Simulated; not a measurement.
# Sb2P2I2, PBE: a self-consistent calculation at fixed positions

Program: an electronic-structure code (development build), plane waves with its own PAW datasets. The cell is a known structure type with other elements put in, at an estimated volume. It was generated, and needn't be a real material.

## Input

Lengths are in Å, energies in eV and positions fractional. Keys for the starting density, mixing and convergence are left out.

```yaml
crystal:
  lattice:
    - [7.10939, 0.0, 0.0]
    - [0.384226, 5.602143, 3.692224]
    - [-1.106473, -0.953917, 3.692224]
  atoms:
    - { symbol: Sb, position: [0.75337, 0.51507, 0.61913] }
    - { symbol: Sb, position: [0.24663, 0.48493, 0.38087] }
    - { symbol: P, position: [0.09445, 0.25352, 0.92048] }
    - { symbol: P, position: [0.90555, 0.74648, 0.07952] }
    - { symbol: I, position: [0.63647, 0.20036, 0.21804] }
    - { symbol: I, position: [0.36353, 0.79964, 0.78196] }
kpoints:
  mp_grid: { grid: [3, 3, 5], shift: [0.0, 0.0, 0.5] }
magnetization:
  spin_polarized: false
scf:
  occupations: { method: fermi_dirac, width: 0.0553 }
  lower_state_search: "off"
hamiltonian:
  pseudopotentials: { kind: paw }
  xc: pbe
basis:
  ecutwfc: 420
```

## Result

- Free energy: -29504.6382 eV per cell, -4917.4397 eV per atom (its zero depends on the PAW datasets)
- Energy extrapolated to zero smearing: -29504.6108 eV per cell
- Valence electrons: 74
- k-points at the start of the run: 23
- Spin: not polarised

Electrons near each atom are the smooth valence density's integral over a sphere (radii in Å: Sb 1.40, P 1.39, I 1.40). The spheres may overlap, only waves up to 11 Å⁻¹ are summed, and the values aren't ionic charges.

| Atom | Electrons |
|---|---|
| Sb 1 | 12.96 |
| Sb 2 | 12.96 |
| P 3 | 4.16 |
| P 4 | 4.16 |
| I 5 | 15.07 |
| I 6 | 15.07 |

Long-wave Fourier components of the smooth valence density, as its integral over the cell times exp(-iG·r), in electrons:

| h k l | d, Å | Re | Im |
|---|---|---|---|
| 1 0 0 | 6.749 | -12.4 | 0.00 |
| 0 1 0 | 6.348 | -16.8 | 0.00 |
| 1 1 0 | 5.019 | 7.56 | 0.00 |
| 1 -1 0 | 4.309 | -18.8 | 0.00 |
| 1 0 -1 | 3.693 | -4.71 | 0.00 |
| 0 1 1 | 3.692 | -4.70 | 0.00 |
| 0 0 1 | 3.608 | -5.89 | 0.00 |
| 1 -1 -1 | 3.605 | -5.89 | 0.00 |
| 2 0 0 | 3.374 | -20.7 | 0.00 |
| 2 1 0 | 3.187 | -6.36 | 0.00 |
| 0 2 0 | 3.174 | -2.94 | 0.00 |
| 1 2 0 | 3.056 | 20.9 | 0.00 |
| 1 1 1 | 2.966 | 31.7 | 0.00 |
| 2 0 -1 | 2.965 | 31.7 | 0.00 |

This state isn't known to be the ground state.
